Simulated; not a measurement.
# AgO4Al2, PBE: a self-consistent calculation at fixed positions

Program: an electronic-structure code (development build), plane waves with its own PAW datasets. The cell is a crystal's, with a point defect. It was generated, and needn't be a real material.

## Input

Lengths are in Å, energies in eV and positions fractional. Keys for the starting density, mixing and convergence are left out.

```yaml
crystal:
  lattice:
    - [2.97543, -0.009287, 0.011833]
    - [-1.495758, 2.577667, -0.009915]
    - [0.049928, -0.019478, 12.615488]
  atoms:
    - { symbol: Ag, position: [0.712036, 0.312834, 0.748181] }
    - { symbol: O, position: [0.359621, 0.681895, 0.077973] }
    - { symbol: O, position: [0.685227, 0.296533, 0.577945] }
    - { symbol: O, position: [0.346788, 0.66789, 0.413218] }
    - { symbol: O, position: [0.652358, 0.339295, 0.925652] }
    - { symbol: Al, position: [0.063417, 0.071909, 0.002557] }
    - { symbol: Al, position: [0.96595, 0.031395, 0.500935] }
kpoints:
  mp_grid: { grid: [7, 7, 2], shift: [0.0, 0.5, 0.0] }
magnetization:
  spin_polarized: false
scf:
  occupations: { method: fermi_dirac }
  lower_state_search: "off"
hamiltonian:
  pseudopotentials: { kind: paw }
  xc: pbe
basis:
  ecutwfc: 420
```

## Result

- Free energy: -10937.7166 eV per cell, -1562.5309 eV per atom (its zero depends on the PAW datasets)
- Energy extrapolated to zero smearing: -10937.6131 eV per cell
- Valence electrons: 49
- k-points at the start of the run: 50
- Spin: not polarised

Electrons near each atom are the smooth valence density's integral over a sphere (radii in Å: Ag 1.40, O 0.95, Al 1.40). The spheres may overlap, only waves up to 11 Å⁻¹ are summed, and the values aren't ionic charges.

| Atom | Electrons |
|---|---|
| Ag 1 | 18.00 |
| O 2 | 5.65 |
| O 3 | 5.78 |
| O 4 | 5.56 |
| O 5 | 5.73 |
| Al 6 | 3.47 |
| Al 7 | 3.38 |

Long-wave Fourier components of the smooth valence density, as its integral over the cell times exp(-iG·r), in electrons:

| h k l | d, Å | Re | Im |
|---|---|---|---|
| 0 0 1 | 12.615 | 0.02 | 17.9 |
| 0 0 2 | 6.308 | -0.95 | -0.29 |
| 0 0 3 | 4.205 | 1.76 | -15.1 |
| 0 0 4 | 3.154 | 6.75 | 0.16 |
| 1 -1 0 | 2.583 | -16.8 | -5.55 |
| 0 1 0 | 2.573 | -10.9 | -10.6 |
| 1 0 0 | 2.569 | -11.0 | 11.4 |
| 1 -1 1 | 2.534 | 14.2 | -10.2 |
| 1 -1 -1 | 2.526 | -11.4 | 8.28 |
| 0 0 5 | 2.523 | 0.21 | 12.2 |
| 0 1 -1 | 2.523 | -17.4 | 4.59 |
| 1 0 1 | 2.520 | -17.7 | -2.55 |
| 0 1 1 | 2.520 | 16.1 | -3.22 |
| 1 0 -1 | 2.515 | 15.8 | 1.49 |

This state isn't known to be the ground state.
